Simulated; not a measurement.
# Cu2Bi2Sn2, revPBE +U with spin-orbit coupling: a self-consistent calculation at fixed positions

Program: an electronic-structure code (development build), plane waves with its own PAW datasets. The cell is a known structure type with other elements put in, then strained and with its atoms displaced. It was generated, and needn't be a real material.

## Input

Lengths are in Å, energies in eV and positions fractional. Keys for the starting density, mixing and convergence are left out.

```yaml
crystal:
  lattice:
    - [4.561018, 0.06229, -0.092264]
    - [-2.226565, 3.970133, 0.043323]
    - [-0.184254, -0.006476, 8.954376]
  atoms:
    - { symbol: Cu, position: [0.27895, 0.621363, 0.754395], spin: 1, spin_axis: [-0.02057, -0.00072, 0.99979] }
    - { symbol: Cu, position: [0.728253, 0.373739, 0.293736], spin: 1, spin_axis: [-0.02057, -0.00072, 0.99979] }
    - { symbol: Bi, position: [0.351205, 0.698914, 0.253995] }
    - { symbol: Bi, position: [0.73621, 0.351493, 0.743853] }
    - { symbol: Sn, position: [0.060544, 0.972055, 0.968058] }
    - { symbol: Sn, position: [0.999046, 0.988738, 0.506695] }
kpoints:
  mp_grid: { grid: [5, 5, 2], shift: [0.5, 0.5, 0.5] }
magnetization:
  noncollinear: true
  spin_orbit: true
scf:
  occupations: { method: fermi_dirac }
hamiltonian:
  pseudopotentials: { kind: paw_fr }
  xc: revpbe
  hubbard:
    projectors: all-electron-ortho-atomic
    sites: [{ species: Cu, l: d, u_eff: 5.66 }]
basis:
  ecutwfc: 420
```

## Result

- Free energy: -50218.7256 eV per cell, -8369.7876 eV per atom (its zero depends on the PAW datasets)
- Energy extrapolated to zero smearing: -50218.6801 eV per cell
- Valence electrons: 96
- k-points at the start of the run: 50
- Spin: spinor wavefunctions, with every site's spin moment under 0.01 μB

Electrons near each atom are the smooth valence density's integral over a sphere (radii in Å: Cu 1.40, Bi 1.40, Sn 1.40). The spheres may overlap, only waves up to 11 Å⁻¹ are summed, and the values aren't ionic charges.

| Atom | Electrons |
|---|---|
| Cu 1 | 18.73 |
| Cu 2 | 18.41 |
| Bi 3 | 12.91 |
| Bi 4 | 13.10 |
| Sn 5 | 12.02 |
| Sn 6 | 12.03 |

Eigenvalues of the Hubbard occupation matrices (spin and orbital together):

- Cu 1 3d: 0.97 0.97 0.98 0.98 0.99 0.99 0.99 0.99 0.99 0.99
- Cu 2 3d: 0.98 0.98 0.98 0.98 0.99 0.99 0.99 0.99 0.99 0.99

Long-wave Fourier components of the smooth valence density, as its integral over the cell times exp(-iG·r), in electrons:

| h k l | d, Å | Re | Im |
|---|---|---|---|
| 0 0 1 | 8.949 | -5.60 | 3.77 |
| 0 0 2 | 4.474 | -32.5 | 12.6 |
| 1 0 0 | 4.007 | 7.13 | -1.58 |
| 0 1 0 | 4.000 | -12.7 | 3.54 |
| 1 -1 0 | 3.914 | -13.9 | -3.56 |
| 1 0 -1 | 3.707 | -14.3 | -14.6 |
| 0 1 -1 | 3.653 | 8.06 | 5.55 |
| 0 1 1 | 3.651 | -2.70 | 3.18 |
| 1 -1 -1 | 3.633 | 11.3 | -1.38 |
| 1 0 1 | 3.608 | 14.0 | -2.12 |
| 1 -1 1 | 3.541 | -8.96 | 0.56 |
| 1 0 -2 | 3.040 | 29.6 | -3.17 |
| 1 -1 -2 | 2.998 | 34.2 | -5.08 |
| 0 1 -2 | 2.983 | 38.2 | 2.81 |

This state isn't known to be the ground state.
